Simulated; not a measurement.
# KErTe2, PBE: a self-consistent calculation at fixed positions

Program: an electronic-structure code (development build), plane waves with its own PAW datasets. The cell is strained, with displaced atoms. It was generated, and needn't be a real material.

## Input

Lengths are in Å, energies in eV and positions fractional. Keys for the starting density, mixing and convergence are left out.

```yaml
crystal:
  lattice:
    - [2.232767, 3.799548, -0.022693]
    - [-2.191648, 3.775808, -0.029235]
    - [-0.001706, -2.580113, 8.138289]
  atoms:
    - { symbol: K, position: [0.493817, 0.478561, 0.505966] }
    - { symbol: Er, position: [0.985176, 0.02049, 0.986351] }
    - { symbol: Te, position: [0.29854, 0.19291, 0.834281] }
    - { symbol: Te, position: [0.740574, 0.740657, 0.204481] }
kpoints:
  mp_grid: { grid: [5, 5, 3], shift: [0.5, 0.0, 0.0] }
magnetization:
  spin_polarized: false
scf:
  occupations: { method: fermi_dirac }
  lower_state_search: "off"
hamiltonian:
  pseudopotentials: { kind: paw }
  xc: pbe
basis:
  ecutwfc: 420
```

## Result

- Free energy: -27587.7452 eV per cell, -6896.9363 eV per atom (its zero depends on the PAW datasets)
- Energy extrapolated to zero smearing: -27587.4632 eV per cell
- Valence electrons: 63
- k-points at the start of the run: 38
- Spin: not polarised

Electrons near each atom are the smooth valence density's integral over a sphere (radii in Å: K 1.40, Er 1.40, Te 1.40). The spheres may overlap, only waves up to 11 Å⁻¹ are summed, and the values aren't ionic charges.

| Atom | Electrons |
|---|---|
| K 1 | 7.83 |
| Er 2 | 20.15 |
| Te 3 | 14.37 |
| Te 4 | 14.18 |

Long-wave Fourier components of the smooth valence density, as its integral over the cell times exp(-iG·r), in electrons:

| h k l | d, Å | Re | Im |
|---|---|---|---|
| 0 0 1 | 8.120 | 24.0 | 0.59 |
| 0 0 2 | 4.060 | 7.28 | 6.37 |
| 1 0 0 | 3.789 | 6.36 | 1.79 |
| 0 1 0 | 3.752 | 13.7 | -2.27 |
| 1 1 -1 | 3.750 | 2.37 | -4.95 |
| 1 0 -1 | 3.665 | 0.63 | 0.59 |
| 0 1 -1 | 3.639 | 3.99 | -8.54 |
| 1 1 0 | 3.603 | 0.16 | -1.46 |
| 1 0 1 | 3.241 | 36.6 | -1.36 |
| 1 1 -2 | 3.236 | 33.5 | 2.82 |
| 0 1 1 | 3.212 | 39.7 | 1.53 |
| 1 0 -2 | 3.021 | -1.62 | -3.05 |
| 0 1 -2 | 3.011 | -5.02 | -12.2 |
| 1 1 1 | 2.971 | 1.54 | 0.29 |

This state isn't known to be the ground state.
